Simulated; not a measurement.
# La8Ag, r2SCAN: a self-consistent calculation at fixed positions

Program: an electronic-structure code (development build), plane waves with its own PAW datasets. The system is an isolated atom, molecule or cluster in a periodic box.

## Input

Lengths are in Å, energies in eV and positions fractional. Keys for the starting density, mixing and convergence are left out.

```yaml
crystal:
  lattice:
    - [11.969357, 0.0, 0.0]
    - [0.0, 11.969357, 0.0]
    - [0.0, 0.0, 11.969357]
  atoms:
    - { symbol: La, position: [0.343914497, 0.343914497, 0.343914497] }
    - { symbol: La, position: [0.343914497, 0.343914497, 0.656085503] }
    - { symbol: La, position: [0.343914497, 0.656085503, 0.343914497] }
    - { symbol: La, position: [0.343914497, 0.656085503, 0.656085503] }
    - { symbol: La, position: [0.656085503, 0.343914497, 0.343914497] }
    - { symbol: La, position: [0.656085503, 0.343914497, 0.656085503] }
    - { symbol: La, position: [0.656085503, 0.656085503, 0.343914497] }
    - { symbol: Ag, position: [0.5, 0.5, 0.5] }
    - { symbol: La, position: [0.656085503, 0.656085503, 0.656085503] }
kpoints:
  mp_grid: { grid: [1, 1, 1], shift: [0.0, 0.0, 0.0] }
magnetization:
  spin_polarized: false
scf:
  occupations: { method: fermi_dirac }
  lower_state_search: "off"
hamiltonian:
  pseudopotentials: { kind: paw }
  xc: r2scan
total_charge: -1
basis:
  ecutwfc: 500
```

## Result

- Free energy: -57705.0083 eV per cell, -6411.6676 eV per atom (its zero depends on the PAW datasets)
- Energy extrapolated to zero smearing: -57704.4907 eV per cell
- Valence electrons: 108
- k-points at the start of the run: 1
- Spin: not polarised

Electrons near each atom are the smooth valence density's integral over a sphere (radii in Å: La 1.40, Ag 1.40). The spheres may overlap, only waves up to 11 Å⁻¹ are summed, and the values aren't ionic charges.

| Atom | Electrons |
|---|---|
| La 1 | 8.15 |
| La 2 | 8.15 |
| La 3 | 8.15 |
| La 4 | 8.15 |
| La 5 | 8.15 |
| La 6 | 8.15 |
| La 7 | 8.15 |
| Ag 8 | 18.16 |
| La 9 | 8.15 |

Long-wave Fourier components of the smooth valence density, as its integral over the cell times exp(-iG·r), in electrons:

| h k l | d, Å | Re | Im |
|---|---|---|---|
| 0 0 1 | 11.969 | -64.3 | 0.00 |
| 0 1 0 | 11.969 | -64.3 | 0.00 |
| 1 0 0 | 11.969 | -64.3 | 0.00 |
| 0 1 1 | 8.464 | 41.4 | 0.00 |
| 0 1 -1 | 8.464 | 41.4 | 0.00 |
| 1 0 1 | 8.464 | 41.4 | 0.00 |
| 1 0 -1 | 8.464 | 41.4 | 0.00 |
| 1 1 0 | 8.464 | 41.4 | 0.00 |
| 1 -1 0 | 8.464 | 41.4 | 0.00 |
| 1 1 1 | 6.910 | -29.6 | 0.00 |
| 1 1 -1 | 6.910 | -29.6 | 0.00 |
| 1 -1 1 | 6.910 | -29.6 | 0.00 |
| 1 -1 -1 | 6.910 | -29.6 | 0.00 |
| 0 0 2 | 5.985 | -6.30 | 0.00 |

This state isn't known to be the ground state.
